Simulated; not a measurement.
# As2Na4Be, a composed functional: a self-consistent calculation at fixed positions

Program: an electronic-structure code (development build), plane waves with its own PAW datasets. The cell is a known structure type with other elements put in, then strained and with its atoms displaced. It was generated, and needn't be a real material.

## Input

Lengths are in Å, energies in eV and positions fractional. Keys for the starting density, mixing and convergence are left out.

```yaml
crystal:
  lattice:
    - [4.967394, 0.026185, -0.021772]
    - [-2.46102, 4.255513, 0.027783]
    - [-0.047758, -2.816484, 7.452835]
  atoms:
    - { symbol: As, position: [0.095701, 0.174543, 0.256093] }
    - { symbol: As, position: [0.934566, 0.829332, 0.736672] }
    - { symbol: Na, position: [0.392353, 0.770963, 0.144268] }
    - { symbol: Na, position: [0.650654, 0.31822, 0.880187] }
    - { symbol: Na, position: [0.193463, 0.422993, 0.642538] }
    - { symbol: Na, position: [0.786457, 0.580371, 0.396733] }
    - { symbol: Be, position: [0.999973, 0.005425, 0.998025] }
kpoints:
  mp_grid: { grid: [4, 5, 3], shift: [0.5, 0.0, 0.5] }
magnetization:
  spin_polarized: false
scf:
  occupations: { method: cold, width: 0.0906 }
  lower_state_search: "off"
hamiltonian:
  pseudopotentials: { kind: paw }
  xc:
    exchange: { pbe: { weight: 1.0, kappa: 1.073, mu: 0.1145 } }
    correlation: pbesol
basis:
  ecutwfc: 420
```

## Result

- Free energy: -15610.5265 eV per cell, -2230.0752 eV per atom (its zero depends on the PAW datasets)
- Energy extrapolated to zero smearing: -15610.5265 eV per cell
- Valence electrons: 68
- k-points at the start of the run: 30
- Spin: not polarised

Electrons near each atom are the smooth valence density's integral over a sphere (radii in Å: As 1.40, Na 1.40, Be 1.31). The spheres may overlap, only waves up to 11 Å⁻¹ are summed, and the values aren't ionic charges.

| Atom | Electrons |
|---|---|
| As 1 | 14.24 |
| As 2 | 14.28 |
| Na 3 | 8.29 |
| Na 4 | 8.30 |
| Na 5 | 8.33 |
| Na 6 | 8.37 |
| Be 7 | 2.54 |

Long-wave Fourier components of the smooth valence density, as its integral over the cell times exp(-iG·r), in electrons:

| h k l | d, Å | Re | Im |
|---|---|---|---|
| 0 0 1 | 7.464 | -0.73 | 0.59 |
| 1 0 0 | 4.232 | 16.5 | -0.38 |
| 1 -1 0 | 4.207 | 15.4 | -2.79 |
| 0 1 -1 | 4.187 | 14.2 | 2.21 |
| 1 0 -1 | 4.030 | -0.34 | -3.68 |
| 0 1 0 | 3.999 | -2.84 | 0.59 |
| 1 -1 1 | 3.977 | 3.07 | 0.10 |
| 0 0 2 | 3.732 | -23.0 | -0.96 |
| 1 -1 -1 | 3.416 | -18.5 | -0.21 |
| 1 0 1 | 3.411 | -18.2 | 3.41 |
| 0 1 -2 | 3.381 | -19.0 | 3.85 |
| 1 0 -2 | 3.112 | 4.60 | 6.83 |
| 0 1 1 | 3.102 | 2.60 | -4.91 |
| 1 -1 2 | 3.074 | 6.52 | -1.67 |

This state isn't known to be the ground state.
